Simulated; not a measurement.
# Ir, a composed functional: a self-consistent calculation at fixed positions

Program: an electronic-structure code (development build), plane waves with its own PAW datasets. The cell is a known structure type with other elements put in, at an estimated volume. It was generated, and needn't be a real material.

## Input

Lengths are in Å, energies in eV and positions fractional. Keys for the starting density, mixing and convergence are left out.

```yaml
crystal:
  lattice:
    - [0.0, 1.853151, 1.853151]
    - [1.853151, 0.0, 1.853151]
    - [1.853151, 1.853151, 0.0]
  atoms:
    - { symbol: Ir, position: [0.0, 0.0, 0.0] }
kpoints:
  mp_grid: { grid: [8, 8, 8], shift: [0.0, 0.0, 0.0] }
magnetization:
  spin_polarized: false
scf:
  occupations: { method: cold, width: 0.0969 }
  lower_state_search: "off"
hamiltonian:
  pseudopotentials: { kind: paw }
  xc: { exchange: rpbe, correlation: pbe }
basis:
  ecutwfc: 420
```

## Result

- Free energy: -11948.3077 eV per cell, -11948.3077 eV per atom (its zero depends on the PAW datasets)
- Energy extrapolated to zero smearing: -11948.3073 eV per cell
- Valence electrons: 17
- k-points at the start of the run: 29
- Spin: not polarised

Electrons near each atom are the smooth valence density's integral over a sphere (radii in Å: Ir 1.40). The spheres may overlap, only waves up to 11 Å⁻¹ are summed, and the values aren't ionic charges.

| Atom | Electrons |
|---|---|
| Ir 1 | 16.65 |

Long-wave Fourier components of the smooth valence density, as its integral over the cell times exp(-iG·r), in electrons:

| h k l | d, Å | Re | Im |
|---|---|---|---|
| 0 0 1 | 2.140 | 6.37 | 0.00 |
| 0 1 0 | 2.140 | 6.37 | 0.00 |
| 1 0 0 | 2.140 | 6.37 | 0.00 |
| 1 1 1 | 2.140 | 6.37 | 0.00 |
| 0 1 1 | 1.853 | 4.90 | 0.00 |
| 1 0 1 | 1.853 | 4.90 | 0.00 |
| 1 1 0 | 1.853 | 4.90 | 0.00 |
| 0 1 -1 | 1.310 | 1.81 | 0.00 |
| 1 0 -1 | 1.310 | 1.81 | 0.00 |
| 1 1 2 | 1.310 | 1.81 | 0.00 |
| 1 2 1 | 1.310 | 1.81 | 0.00 |
| 1 -1 0 | 1.310 | 1.81 | 0.00 |
| 2 1 1 | 1.310 | 1.81 | 0.00 |
| 0 1 2 | 1.117 | 0.83 | 0.00 |

This state isn't known to be the ground state.
